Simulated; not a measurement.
# C4B4Dy2, PBE: a self-consistent calculation at fixed positions

Program: an electronic-structure code (development build), plane waves with its own PAW datasets. The cell is strained, with displaced atoms. It was generated, and needn't be a real material.

## Input

Lengths are in Å, energies in eV and positions fractional. Keys for the starting density, mixing and convergence are left out.

```yaml
crystal:
  lattice:
    - [5.237794, 0.069617, 0.096683]
    - [0.069617, 5.166528, 0.039943]
    - [0.064106, 0.026484, 3.595191]
  atoms:
    - { symbol: C, position: [0.164445, 0.669122, 0.493949] }
    - { symbol: C, position: [0.326418, 0.159415, 0.499533] }
    - { symbol: C, position: [0.832799, 0.337263, 0.503026] }
    - { symbol: C, position: [0.656197, 0.831523, 0.513814] }
    - { symbol: B, position: [0.365076, 0.869588, 0.5124] }
    - { symbol: B, position: [0.146672, 0.361647, 0.500068] }
    - { symbol: B, position: [0.628392, 0.135169, 0.494789] }
    - { symbol: B, position: [0.866269, 0.633737, 0.485843] }
    - { symbol: Dy, position: [0.002108, 0.005224, 0.998739] }
    - { symbol: Dy, position: [0.490991, 0.507784, 0.003286] }
kpoints:
  mp_grid: { grid: [4, 4, 5], shift: [0.5, 0.5, 0.0] }
magnetization:
  spin_polarized: false
scf:
  occupations: { method: fermi_dirac }
  lower_state_search: "off"
hamiltonian:
  pseudopotentials: { kind: paw }
  xc: pbe
basis:
  ecutwfc: 420
```

## Result

- Free energy: -22834.6720 eV per cell, -2283.4672 eV per atom (its zero depends on the PAW datasets)
- Energy extrapolated to zero smearing: -22833.9721 eV per cell
- Valence electrons: 68
- k-points at the start of the run: 40
- Spin: not polarised

Electrons near each atom are the smooth valence density's integral over a sphere (radii in Å: C 1.06, B 1.15, Dy 1.40). The spheres may overlap, only waves up to 11 Å⁻¹ are summed, and the values aren't ionic charges.

| Atom | Electrons |
|---|---|
| C 1 | 4.41 |
| C 2 | 4.61 |
| C 3 | 4.35 |
| C 4 | 4.47 |
| B 5 | 4.21 |
| B 6 | 4.10 |
| B 7 | 3.94 |
| B 8 | 4.04 |
| Dy 9 | 18.08 |
| Dy 10 | 18.09 |

Long-wave Fourier components of the smooth valence density, as its integral over the cell times exp(-iG·r), in electrons:

| h k l | d, Å | Re | Im |
|---|---|---|---|
| 1 0 0 | 5.234 | -0.20 | -1.52 |
| 0 1 0 | 5.165 | 0.15 | 0.35 |
| 1 1 0 | 3.726 | 22.8 | -1.00 |
| 1 -1 0 | 3.629 | 22.7 | 1.55 |
| 0 0 1 | 3.593 | 10.1 | -0.07 |
| 1 0 1 | 3.013 | 0.06 | -0.53 |
| 0 1 1 | 2.970 | -0.18 | 0.77 |
| 0 1 -1 | 2.930 | -0.03 | -0.45 |
| 1 0 -1 | 2.914 | 0.28 | -0.71 |
| 1 1 1 | 2.634 | 27.4 | -0.35 |
| 2 0 0 | 2.617 | 17.8 | 0.76 |
| 0 2 0 | 2.582 | 17.8 | -1.87 |
| 1 -1 1 | 2.572 | 26.1 | 1.49 |
| 1 1 -1 | 2.541 | 25.9 | 0.13 |

This state isn't known to be the ground state.
